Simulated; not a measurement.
# MoCl6K2, PBEsol: a self-consistent calculation at fixed positions

Program: an electronic-structure code (development build), plane waves with its own PAW datasets. The cell matches entry 1535942 of the Crystallography Open Database, at 1.002 times its volume per atom.

## Input

Lengths are in Å, energies in eV and positions fractional. Keys for the starting density, mixing and convergence are left out.

```yaml
crystal:
  lattice:
    - [0.0, 4.928356, 4.928356]
    - [4.928356, 0.0, 4.928356]
    - [4.928356, 4.928356, 0.0]
  atoms:
    - { symbol: Mo, position: [0.0, 0.0, 0.0] }
    - { symbol: Cl, position: [0.765, 0.235, 0.235] }
    - { symbol: Cl, position: [0.235, 0.765, 0.235] }
    - { symbol: Cl, position: [0.235, 0.765, 0.765] }
    - { symbol: Cl, position: [0.765, 0.235, 0.765] }
    - { symbol: Cl, position: [0.235, 0.235, 0.765] }
    - { symbol: Cl, position: [0.765, 0.765, 0.235] }
    - { symbol: K, position: [0.25, 0.25, 0.25] }
    - { symbol: K, position: [0.75, 0.75, 0.75] }
kpoints:
  mp_grid: { grid: [3, 3, 3], shift: [0.0, 0.0, 0.0] }
magnetization:
  spin_polarized: false
scf:
  occupations: { method: fermi_dirac, width: 0.0111 }
  lower_state_search: "off"
hamiltonian:
  pseudopotentials: { kind: paw }
  xc: pbesol
basis:
  ecutwfc: 420
```

## Result

- Free energy: -14306.4420 eV per cell, -1589.6047 eV per atom (its zero depends on the PAW datasets)
- Energy extrapolated to zero smearing: -14306.4386 eV per cell
- Valence electrons: 74
- k-points at the start of the run: 4
- Spin: not polarised

Electrons near each atom are the smooth valence density's integral over a sphere (radii in Å: Mo 1.40, Cl 1.28, K 1.40). The spheres may overlap, only waves up to 11 Å⁻¹ are summed, and the values aren't ionic charges.

| Atom | Electrons |
|---|---|
| Mo 1 | 12.91 |
| Cl 2 | 6.25 |
| Cl 3 | 6.25 |
| Cl 4 | 6.25 |
| Cl 5 | 6.25 |
| Cl 6 | 6.25 |
| Cl 7 | 6.25 |
| K 8 | 7.78 |
| K 9 | 7.78 |

Long-wave Fourier components of the smooth valence density, as its integral over the cell times exp(-iG·r), in electrons:

| h k l | d, Å | Re | Im |
|---|---|---|---|
| 0 0 1 | 5.691 | 14.7 | 0.00 |
| 0 1 0 | 5.691 | 14.7 | 0.00 |
| 1 0 0 | 5.691 | 14.7 | 0.00 |
| 1 1 1 | 5.691 | 14.7 | 0.00 |
| 0 1 1 | 4.928 | 8.16 | 0.00 |
| 1 0 1 | 4.928 | 8.16 | 0.00 |
| 1 1 0 | 4.928 | 8.16 | 0.00 |
| 0 1 -1 | 3.485 | 11.9 | 0.00 |
| 1 0 -1 | 3.485 | 11.9 | 0.00 |
| 1 1 2 | 3.485 | 11.9 | 0.00 |
| 1 2 1 | 3.485 | 11.9 | 0.00 |
| 1 -1 0 | 3.485 | 11.9 | 0.00 |
| 2 1 1 | 3.485 | 11.9 | 0.00 |
| 0 1 2 | 2.972 | 6.88 | 0.00 |

This state isn't known to be the ground state.
